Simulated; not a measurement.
# B3C2Y2, PBE: a self-consistent calculation at fixed positions

Program: an electronic-structure code (development build), plane waves with its own PAW datasets. The cell is strained, with displaced atoms. It was generated, and needn't be a real material.

## Input

Lengths are in Å, energies in eV and positions fractional. Keys for the starting density, mixing and convergence are left out.

```yaml
crystal:
  lattice:
    - [3.381741, 0.006459, -0.018669]
    - [1.677814, -6.824538, -0.175018]
    - [0.019908, -0.08741, -3.446981]
  atoms:
    - { symbol: B, position: [0.0362, 0.985592, 0.99859] }
    - { symbol: C, position: [0.112003, 0.79512, 0.011524] }
    - { symbol: C, position: [0.896, 0.205513, 0.999143] }
    - { symbol: B, position: [0.223352, 0.577721, 0.009371] }
    - { symbol: B, position: [0.727912, 0.443466, 0.974414] }
    - { symbol: "Y", position: [0.38728, 0.273566, 0.517736] }
    - { symbol: "Y", position: [0.632865, 0.73192, 0.492414] }
kpoints:
  mp_grid: { grid: [6, 3, 5], shift: [0.5, 0.5, 0.5] }
magnetization:
  spin_polarized: false
scf:
  occupations: { method: fermi_dirac }
  lower_state_search: "off"
hamiltonian:
  pseudopotentials: { kind: paw }
  xc: pbe
basis:
  ecutwfc: 420
```

## Result

- Free energy: -8669.3485 eV per cell, -1238.4784 eV per atom (its zero depends on the PAW datasets)
- Energy extrapolated to zero smearing: -8669.3152 eV per cell
- Valence electrons: 39
- k-points at the start of the run: 45
- Spin: not polarised

Electrons near each atom are the smooth valence density's integral over a sphere (radii in Å: B 1.15, C 1.06, Y 1.40). The spheres may overlap, only waves up to 11 Å⁻¹ are summed, and the values aren't ionic charges.

| Atom | Electrons |
|---|---|
| B 1 | 3.92 |
| C 2 | 4.59 |
| C 3 | 4.17 |
| B 4 | 3.47 |
| B 5 | 3.23 |
| Y 6 | 9.20 |
| Y 7 | 9.23 |

Long-wave Fourier components of the smooth valence density, as its integral over the cell times exp(-iG·r), in electrons:

| h k l | d, Å | Re | Im |
|---|---|---|---|
| 0 1 0 | 6.821 | -2.64 | 0.57 |
| 0 0 1 | 3.444 | -1.69 | 0.39 |
| 0 2 0 | 3.411 | -12.6 | 0.41 |
| 1 0 0 | 3.285 | -2.64 | 0.05 |
| 1 1 0 | 3.279 | 0.31 | 0.37 |
| 0 1 1 | 3.137 | 2.97 | 0.04 |
| 0 1 -1 | 3.014 | 0.58 | 0.54 |
| 1 -1 0 | 2.719 | 5.92 | -0.93 |
| 1 2 0 | 2.708 | 6.21 | -0.79 |
| 0 2 1 | 2.486 | 6.74 | -0.27 |
| 1 1 1 | 2.402 | 9.07 | -0.54 |
| 1 0 -1 | 2.378 | 9.03 | -0.38 |
| 1 0 1 | 2.376 | 9.23 | -1.01 |
| 0 2 -1 | 2.365 | 6.60 | -0.18 |

This state isn't known to be the ground state.
